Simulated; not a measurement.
# C4Tb2, PBE: a self-consistent calculation at fixed positions

Program: an electronic-structure code (development build), plane waves with its own PAW datasets. The cell is strained, with displaced atoms. It was generated, and needn't be a real material.

## Input

Lengths are in Å, energies in eV and positions fractional. Keys for the starting density, mixing and convergence are left out.

```yaml
crystal:
  lattice:
    - [-1.881391, 5.625675, 3.133811]
    - [3.70007, -0.005557, -0.027286]
    - [1.870277, 1.888587, -3.164155]
  atoms:
    - { symbol: C, position: [0.20386, 0.406892, 0.392312], spin: 0.0 }
    - { symbol: C, position: [0.707143, 0.409945, 0.913604], spin: 0.0 }
    - { symbol: C, position: [0.302288, 0.592756, 0.104602], spin: 0.0 }
    - { symbol: C, position: [0.802583, 0.603585, 0.612194], spin: 0.0 }
    - { symbol: Tb, position: [0.004779, 0.984863, 0.994029], spin: 6.0 }
    - { symbol: Tb, position: [0.49721, 0.991256, 0.506201], spin: 6.0 }
kpoints:
  mp_grid: { grid: [3, 6, 5], shift: [0.0, 0.0, 0.0] }
magnetization:
  spin_polarized: true
scf:
  occupations: { method: fermi_dirac }
hamiltonian:
  pseudopotentials: { kind: paw }
  xc: pbe
basis:
  ecutwfc: 420
```

## Result

- Free energy: -20892.1110 eV per cell, -3482.0185 eV per atom (its zero depends on the PAW datasets)
- Energy extrapolated to zero smearing: -20891.9290 eV per cell
- Valence electrons: 54
- k-points at the start of the run: 46
- Spin: collinear
- Total spin moment of the cell: about 11.4 μB

Electrons near each atom are the smooth valence density's integral over a sphere (radii in Å: C 1.06, Tb 1.40). The spheres may overlap, only waves up to 11 Å⁻¹ are summed, and the values aren't ionic charges. The spin moments are the program's own, from other spheres that don't overlap.

| Atom | Electrons | Spin moment, μB |
|---|---|---|
| C 1 | 4.43 | -0.01 |
| C 2 | 4.33 | -0.01 |
| C 3 | 4.43 | -0.01 |
| C 4 | 4.32 | -0.01 |
| Tb 5 | 16.76 | 5.72 |
| Tb 6 | 16.76 | 5.72 |

Long-wave Fourier components of the smooth valence density, as its integral over the cell times exp(-iG·r), in electrons:

| h k l | d, Å | Re | Im |
|---|---|---|---|
| 1 0 0 | 6.427 | 0.08 | -0.77 |
| 0 0 1 | 3.672 | 0.30 | 0.79 |
| 1 0 1 | 3.236 | 16.1 | 0.33 |
| 0 1 1 | 3.219 | -0.77 | 1.51 |
| 2 0 0 | 3.213 | 15.9 | 0.12 |
| 1 -1 -1 | 3.209 | 15.9 | -2.21 |
| 1 -1 0 | 3.205 | 0.07 | -1.01 |
| 0 1 0 | 3.168 | 15.7 | 1.99 |
| 1 0 -1 | 3.143 | 26.7 | -0.11 |
| 2 -1 0 | 2.640 | 29.0 | -2.06 |
| 1 1 1 | 2.632 | 29.0 | 0.73 |
| 2 -1 -1 | 2.616 | 0.08 | -2.16 |
| 1 1 0 | 2.579 | -0.13 | 0.00 |
| 2 0 1 | 2.460 | -0.40 | -0.05 |

This state isn't known to be the ground state. An open f shell has many self-consistent states, and a run often ends in a higher one.
